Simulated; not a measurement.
# Th2Zn4, a composed functional: a self-consistent calculation at fixed positions

Program: an electronic-structure code (development build), plane waves with its own PAW datasets. The cell is a known structure type with other elements put in, at an estimated volume. It was generated, and needn't be a real material.

## Input

Lengths are in Å, energies in eV and positions fractional. Keys for the starting density, mixing and convergence are left out.

```yaml
crystal:
  lattice:
    - [0.0, 4.277456, 4.277456]
    - [4.277456, 0.0, 4.277456]
    - [4.277456, 4.277456, 0.0]
  atoms:
    - { symbol: Th, position: [0.0, 0.0, 0.0] }
    - { symbol: Th, position: [0.25, 0.25, 0.25] }
    - { symbol: Zn, position: [0.625, 0.625, 0.625] }
    - { symbol: Zn, position: [0.125, 0.625, 0.625] }
    - { symbol: Zn, position: [0.625, 0.625, 0.125] }
    - { symbol: Zn, position: [0.625, 0.125, 0.625] }
kpoints:
  mp_grid: { grid: [4, 4, 4], shift: [0.0, 0.0, 0.0] }
magnetization:
  spin_polarized: false
scf:
  occupations: { method: fermi_dirac }
  lower_state_search: "off"
hamiltonian:
  pseudopotentials: { kind: paw }
  xc: { exchange: r2scan, correlation: pbe }
basis:
  ecutwfc: 500
```

## Result

- Free energy: -39784.4219 eV per cell, -6630.7370 eV per atom (its zero depends on the PAW datasets)
- Energy extrapolated to zero smearing: -39784.3445 eV per cell
- Valence electrons: 72
- k-points at the start of the run: 8
- Spin: not polarised

Electrons near each atom are the smooth valence density's integral over a sphere (radii in Å: Th 1.40, Zn 1.40). The spheres may overlap, only waves up to 11 Å⁻¹ are summed, and the values aren't ionic charges.

| Atom | Electrons |
|---|---|
| Th 1 | 8.45 |
| Th 2 | 8.45 |
| Zn 3 | 11.03 |
| Zn 4 | 11.03 |
| Zn 5 | 11.03 |
| Zn 6 | 11.03 |

Long-wave Fourier components of the smooth valence density, as the integral over the cell of the density times exp(-iG·r), in electrons:

| h k l | d, Å | Re | Im |
|---|---|---|---|
| 0 0 1 | 4.939 | -7.17 | 7.17 |
| 0 1 0 | 4.939 | -7.17 | 7.17 |
| 1 0 0 | 4.939 | -7.17 | 7.17 |
| 1 1 1 | 4.939 | -7.17 | -7.17 |
| 0 1 -1 | 3.025 | 7.34 | 0.00 |
| 1 0 -1 | 3.025 | 7.34 | 0.00 |
| 1 1 2 | 3.025 | 7.34 | 0.00 |
| 1 2 1 | 3.025 | 7.34 | 0.00 |
| 1 -1 0 | 3.025 | 7.34 | 0.00 |
| 2 1 1 | 3.025 | 7.34 | 0.00 |
| 0 1 2 | 2.579 | 13.5 | 13.5 |
| 0 2 1 | 2.579 | 13.5 | 13.5 |
| 1 0 2 | 2.579 | 13.5 | 13.5 |
| 1 1 -1 | 2.579 | 13.5 | -13.5 |

This state isn't known to be the ground state.
